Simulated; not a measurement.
# Hg3Cl9O3, r2SCAN: a self-consistent calculation at fixed positions

Program: an electronic-structure code (development build), plane waves with its own PAW datasets. The cell is a known structure type with other elements put in, then strained and with its atoms displaced. It was generated, and needn't be a real material.

## Input

Lengths are in Å, energies in eV and positions fractional. Keys for the starting density, mixing and convergence are left out.

```yaml
crystal:
  lattice:
    - [6.969177, 0.038886, -0.111579]
    - [-3.450912, 5.944362, 0.194528]
    - [-0.137312, 0.197149, 8.871462]
  atoms:
    - { symbol: Hg, position: [0.993429, 0.657868, 0.100032] }
    - { symbol: Hg, position: [0.323821, 0.332674, 0.786589] }
    - { symbol: Hg, position: [0.67432, 0.998, 0.445598] }
    - { symbol: Cl, position: [0.846931, 0.810159, 0.253029] }
    - { symbol: Cl, position: [0.169515, 0.018541, 0.91658] }
    - { symbol: Cl, position: [0.979901, 0.158359, 0.579247] }
    - { symbol: Cl, position: [0.841833, 0.319429, 0.252714] }
    - { symbol: Cl, position: [0.645462, 0.496291, 0.926292] }
    - { symbol: Cl, position: [0.519393, 0.169783, 0.580921] }
    - { symbol: Cl, position: [0.299048, 0.808118, 0.25847] }
    - { symbol: Cl, position: [0.202172, 0.484499, 0.927939] }
    - { symbol: Cl, position: [0.509667, 0.686782, 0.586489] }
    - { symbol: O, position: [0.329246, 0.341801, 0.307539] }
    - { symbol: O, position: [0.686857, 0.014366, 0.973821] }
    - { symbol: O, position: [0.004133, 0.656656, 0.627572] }
kpoints:
  mp_grid: { grid: [3, 3, 2], shift: [0.5, 0.0, 0.0] }
magnetization:
  spin_polarized: false
scf:
  occupations: { method: fermi_dirac, width: 0.0668 }
  lower_state_search: "off"
hamiltonian:
  pseudopotentials: { kind: paw }
  xc: r2scan
basis:
  ecutwfc: 500
```

## Result

- Free energy: -52918.4063 eV per cell, -3527.8938 eV per atom (its zero depends on the PAW datasets)
- Energy extrapolated to zero smearing: -52918.0765 eV per cell
- Valence electrons: 141
- k-points at the start of the run: 10
- Spin: not polarised

Electrons near each atom are the smooth valence density's integral over a sphere (radii in Å: Hg 1.40, Cl 1.28, O 0.95). The spheres may overlap, only waves up to 11 Å⁻¹ are summed, and the values aren't ionic charges.

| Atom | Electrons |
|---|---|
| Hg 1 | 18.68 |
| Hg 2 | 18.99 |
| Hg 3 | 18.88 |
| Cl 4 | 6.18 |
| Cl 5 | 6.35 |
| Cl 6 | 6.28 |
| Cl 7 | 6.20 |
| Cl 8 | 6.23 |
| Cl 9 | 6.15 |
| Cl 10 | 6.17 |
| Cl 11 | 6.36 |
| Cl 12 | 6.30 |
| O 13 | 5.08 |
| O 14 | 5.08 |
| O 15 | 5.08 |

Long-wave Fourier components of the smooth valence density, as its integral over the cell times exp(-iG·r), in electrons:

| h k l | d, Å | Re | Im |
|---|---|---|---|
| 0 0 1 | 8.861 | 1.15 | -0.24 |
| 1 0 0 | 6.047 | 2.31 | 0.60 |
| 1 -1 0 | 5.982 | 1.88 | 3.52 |
| 0 1 0 | 5.959 | -1.63 | -1.25 |
| 1 -1 -1 | 5.078 | 8.45 | -49.5 |
| 0 1 1 | 5.053 | -2.06 | -0.67 |
| 1 0 -1 | 5.005 | -1.06 | -1.07 |
| 1 0 1 | 4.984 | 38.9 | -31.1 |
| 1 -1 1 | 4.846 | 2.02 | -0.43 |
| 0 1 -1 | 4.843 | -45.8 | 16.5 |
| 0 0 2 | 4.431 | 5.09 | 2.14 |
| 1 -1 -2 | 3.649 | 1.00 | -5.67 |
| 0 1 2 | 3.636 | 39.6 | 20.6 |
| 1 0 -2 | 3.582 | -5.07 | 45.9 |

This state isn't known to be the ground state.
